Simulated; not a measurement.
# Li2Cl8Gd2, r2SCAN: a self-consistent calculation at fixed positions

Program: an electronic-structure code (development build), plane waves with its own PAW datasets. The cell is disordered. It was generated, and needn't be a real material.

## Input

Lengths are in Å, energies in eV and positions fractional. Keys for the starting density, mixing and convergence are left out.

```yaml
crystal:
  lattice:
    - [5.949467, 0.336283, 0.173938]
    - [1.530547, 7.309846, -0.489565]
    - [0.44685, 0.441444, 6.44968]
  atoms:
    - { symbol: Li, position: [0.91921, 0.659879, 0.03451] }
    - { symbol: Li, position: [0.23272, 0.854569, 0.578508] }
    - { symbol: Cl, position: [0.049701, 0.93591, 0.211641] }
    - { symbol: Cl, position: [0.386056, 0.570819, 0.034811] }
    - { symbol: Cl, position: [0.650483, 0.302134, 0.825298] }
    - { symbol: Cl, position: [0.659103, 0.011979, 0.425551] }
    - { symbol: Cl, position: [0.710237, 0.348037, 0.202366] }
    - { symbol: Cl, position: [0.303714, 0.225633, 0.336274] }
    - { symbol: Cl, position: [0.92924, 0.182941, 0.495553] }
    - { symbol: Cl, position: [0.486453, 0.846697, 0.180099] }
    - { symbol: Gd, position: [0.798255, 0.608532, 0.551745] }
    - { symbol: Gd, position: [0.172064, 0.222142, 0.886264] }
kpoints:
  mp_grid: { grid: [3, 3, 3], shift: [0.5, 0.5, 0.5] }
magnetization:
  spin_polarized: false
scf:
  occupations: { method: fermi_dirac }
  lower_state_search: standard
hamiltonian:
  pseudopotentials: { kind: paw }
  xc: r2scan
basis:
  ecutwfc: 500
```

## Result

- Free energy: -27760.2589 eV per cell, -2313.3549 eV per atom (its zero depends on the PAW datasets)
- Energy extrapolated to zero smearing: -27760.1025 eV per cell
- Valence electrons: 98
- k-points at the start of the run: 14
- Spin: not polarised

Electrons near each atom are the smooth valence density's integral over a sphere (radii in Å: Li 1.40, Cl 1.28, Gd 1.40). The spheres may overlap, only waves up to 11 Å⁻¹ are summed, and the values aren't ionic charges.

| Atom | Electrons |
|---|---|
| Li 1 | 2.43 |
| Li 2 | 2.33 |
| Cl 3 | 6.31 |
| Cl 4 | 6.22 |
| Cl 5 | 6.27 |
| Cl 6 | 6.28 |
| Cl 7 | 6.28 |
| Cl 8 | 6.26 |
| Cl 9 | 6.29 |
| Cl 10 | 6.24 |
| Gd 11 | 15.72 |
| Gd 12 | 15.68 |

Long-wave Fourier components of the smooth valence density, as its integral over the cell times exp(-iG·r), in electrons:

| h k l | d, Å | Re | Im |
|---|---|---|---|
| 0 1 0 | 7.232 | -1.65 | -14.6 |
| 0 0 1 | 6.446 | -2.64 | -5.70 |
| 1 0 0 | 5.731 | 4.51 | 6.05 |
| 1 1 0 | 5.188 | -8.46 | -17.7 |
| 0 1 -1 | 4.839 | -9.57 | 0.07 |
| 0 1 1 | 4.786 | 6.23 | -18.5 |
| 1 0 1 | 4.516 | -4.11 | -15.5 |
| 1 1 1 | 4.217 | 13.2 | -6.33 |
| 1 0 -1 | 4.083 | -5.85 | -28.1 |
| 1 -1 0 | 4.017 | 13.3 | -7.63 |
| 1 1 -1 | 3.886 | 3.47 | 8.73 |
| 0 2 0 | 3.616 | -13.6 | -10.2 |
| 1 -1 1 | 3.534 | 7.34 | 13.8 |
| 1 2 0 | 3.490 | -0.39 | 1.97 |

This state isn't known to be the ground state.
